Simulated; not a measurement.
# Si4Yb2, PBE: a self-consistent calculation at fixed positions

Program: an electronic-structure code (development build), plane waves with its own PAW datasets. The cell is a known structure type with other elements put in, then strained and with its atoms displaced. It was generated, and needn't be a real material.

## Input

Lengths are in Å, energies in eV and positions fractional. Keys for the starting density, mixing and convergence are left out.

```yaml
crystal:
  lattice:
    - [-0.000821, 3.796109, -0.003298]
    - [3.830599, -0.000821, -0.000907]
    - [1.916457, 1.903348, -6.606454]
  atoms:
    - { symbol: Si, position: [0.396042, 0.422385, 0.168605] }
    - { symbol: Si, position: [0.194643, 0.670987, 0.648767] }
    - { symbol: Si, position: [0.335847, 0.862351, 0.333861] }
    - { symbol: Si, position: [0.607006, 0.52437, 0.840494] }
    - { symbol: Yb, position: [0.997451, 0.020585, 0.996676] }
    - { symbol: Yb, position: [0.7754, 0.235515, 0.512507] }
kpoints:
  mp_grid: { grid: [5, 5, 3], shift: [0.5, 0.5, 0.5] }
magnetization:
  spin_polarized: false
scf:
  occupations: { method: fermi_dirac, width: 0.094 }
  lower_state_search: "off"
hamiltonian:
  pseudopotentials: { kind: paw }
  xc: pbe
basis:
  ecutwfc: 420
```

## Result

- Free energy: -30134.8520 eV per cell, -5022.4753 eV per atom (its zero depends on the PAW datasets)
- Energy extrapolated to zero smearing: -30134.8325 eV per cell
- Valence electrons: 64
- k-points at the start of the run: 38
- Spin: not polarised

Electrons near each atom are the smooth valence density's integral over a sphere (radii in Å: Si 1.40, Yb 1.40). The spheres may overlap, only waves up to 11 Å⁻¹ are summed, and the values aren't ionic charges.

| Atom | Electrons |
|---|---|
| Si 1 | 4.03 |
| Si 2 | 4.05 |
| Si 3 | 4.12 |
| Si 4 | 3.99 |
| Yb 5 | 22.34 |
| Yb 6 | 22.36 |

Long-wave Fourier components of the smooth valence density, as its integral over the cell times exp(-iG·r), in electrons:

| h k l | d, Å | Re | Im |
|---|---|---|---|
| 0 0 1 | 6.604 | -0.16 | 1.90 |
| 0 1 1 | 3.679 | 15.2 | 12.7 |
| 0 1 0 | 3.679 | 16.9 | -18.4 |
| 1 0 1 | 3.650 | 10.8 | -14.0 |
| 1 0 0 | 3.647 | 18.2 | 15.3 |
| 0 0 2 | 3.302 | 32.1 | -2.05 |
| 0 1 2 | 2.891 | 15.2 | -16.9 |
| 0 1 -1 | 2.889 | 12.7 | 13.3 |
| 1 0 2 | 2.877 | 20.6 | 16.0 |
| 1 0 -1 | 2.873 | 14.9 | -15.7 |
| 1 -1 0 | 2.697 | 0.20 | 5.73 |
| 1 1 1 | 2.696 | 0.09 | 1.30 |
| 1 -1 1 | 2.498 | 29.3 | -2.45 |
| 1 1 2 | 2.497 | 29.8 | -4.28 |

This state isn't known to be the ground state.
